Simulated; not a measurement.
# Ta6B12, PBE: a self-consistent calculation at fixed positions

Program: an electronic-structure code (development build), plane waves with its own PAW datasets. The cell is a slab in vacuum. It was generated, and needn't be a real material.

## Input

Lengths are in Å, energies in eV and positions fractional. Keys for the starting density, mixing and convergence are left out.

```yaml
crystal:
  lattice:
    - [4.093901, 0.0, 0.0]
    - [-2.051216, -3.608802, 0.0]
    - [0.0, 0.0, 26.89021849]
  atoms:
    - { symbol: Ta, position: [0.999161, 0.459133, 0.3208848] }
    - { symbol: Ta, position: [0.989058, 0.505222, 0.53263528] }
    - { symbol: Ta, position: [0.53721, 0.52323, 0.46184417] }
    - { symbol: Ta, position: [0.511403, 0.533309, 0.67615383] }
    - { symbol: Ta, position: [0.518334, 0.982897, 0.38312847] }
    - { symbol: Ta, position: [0.51907, 0.997082, 0.60381125] }
    - { symbol: B, position: [0.341783, 0.157919, 0.31864872] }
    - { symbol: B, position: [0.354844, 0.178781, 0.53429672] }
    - { symbol: B, position: [0.185833, 0.851141, 0.45846631] }
    - { symbol: B, position: [0.161092, 0.80159, 0.68389993] }
    - { symbol: B, position: [0.915526, 0.723658, 0.39098528] }
    - { symbol: B, position: [0.828291, 0.665863, 0.60414112] }
    - { symbol: B, position: [0.642266, 0.856319, 0.31610007] }
    - { symbol: B, position: [0.726727, 0.875838, 0.53141744] }
    - { symbol: B, position: [0.844065, 0.151436, 0.46237137] }
    - { symbol: B, position: [0.822394, 0.174947, 0.66845217] }
    - { symbol: B, position: [0.201533, 0.341872, 0.38941798] }
    - { symbol: B, position: [0.155696, 0.278538, 0.60611286] }
kpoints:
  mp_grid: { grid: [5, 5, 1], shift: [0.0, 0.0, 0.0] }
magnetization:
  spin_polarized: false
scf:
  occupations: { method: fermi_dirac, width: 0.0718 }
  lower_state_search: "off"
hamiltonian:
  pseudopotentials: { kind: paw }
  xc: pbe
efield:
  axis: 3
  dipole_correction: true
basis:
  ecutwfc: 420
```

## Result

- Free energy: -61449.0899 eV per cell, -3413.8383 eV per atom (its zero depends on the PAW datasets)
- Energy extrapolated to zero smearing: -61449.0107 eV per cell
- Valence electrons: 114
- k-points at the start of the run: 13
- Spin: not polarised

Electrons near each atom are the smooth valence density's integral over a sphere (radii in Å: Ta 1.40, B 1.15). The spheres may overlap, only waves up to 11 Å⁻¹ are summed, and the values aren't ionic charges.

| Atom | Electrons |
|---|---|
| Ta 1 | 11.78 |
| Ta 2 | 11.99 |
| Ta 3 | 11.94 |
| Ta 4 | 11.61 |
| Ta 5 | 12.25 |
| Ta 6 | 12.10 |
| B 7 | 2.84 |
| B 8 | 2.98 |
| B 9 | 2.93 |
| B 10 | 2.66 |
| B 11 | 3.01 |
| B 12 | 3.00 |
| B 13 | 2.98 |
| B 14 | 3.05 |
| B 15 | 2.93 |
| B 16 | 2.92 |
| B 17 | 3.02 |
| B 18 | 2.99 |

Long-wave Fourier components of the smooth valence density, as the integral over the cell of the density times exp(-iG·r), in electrons:

| h k l | d, Å | Re | Im |
|---|---|---|---|
| 0 0 1 | 26.890 | -82.2 | -1.84 |
| 0 0 2 | 13.445 | 17.4 | 1.11 |
| 0 0 3 | 8.963 | 23.0 | 1.45 |
| 0 0 4 | 6.723 | -17.2 | -2.95 |
| 0 0 5 | 5.378 | -7.63 | 2.10 |
| 0 0 6 | 4.482 | 16.0 | -0.28 |
| 0 0 7 | 3.841 | -3.36 | -0.94 |
| 0 1 0 | 3.609 | -10.3 | 1.79 |
| 0 1 1 | 3.577 | 4.15 | -2.48 |
| 0 1 -1 | 3.577 | 8.93 | -0.64 |
| 1 -1 0 | 3.563 | -12.4 | 4.08 |
| 1 0 0 | 3.559 | -11.8 | 4.43 |
| 1 -1 1 | 3.532 | 10.5 | 6.79 |
| 1 -1 -1 | 3.532 | 7.47 | -10.3 |

This state isn't known to be the ground state.
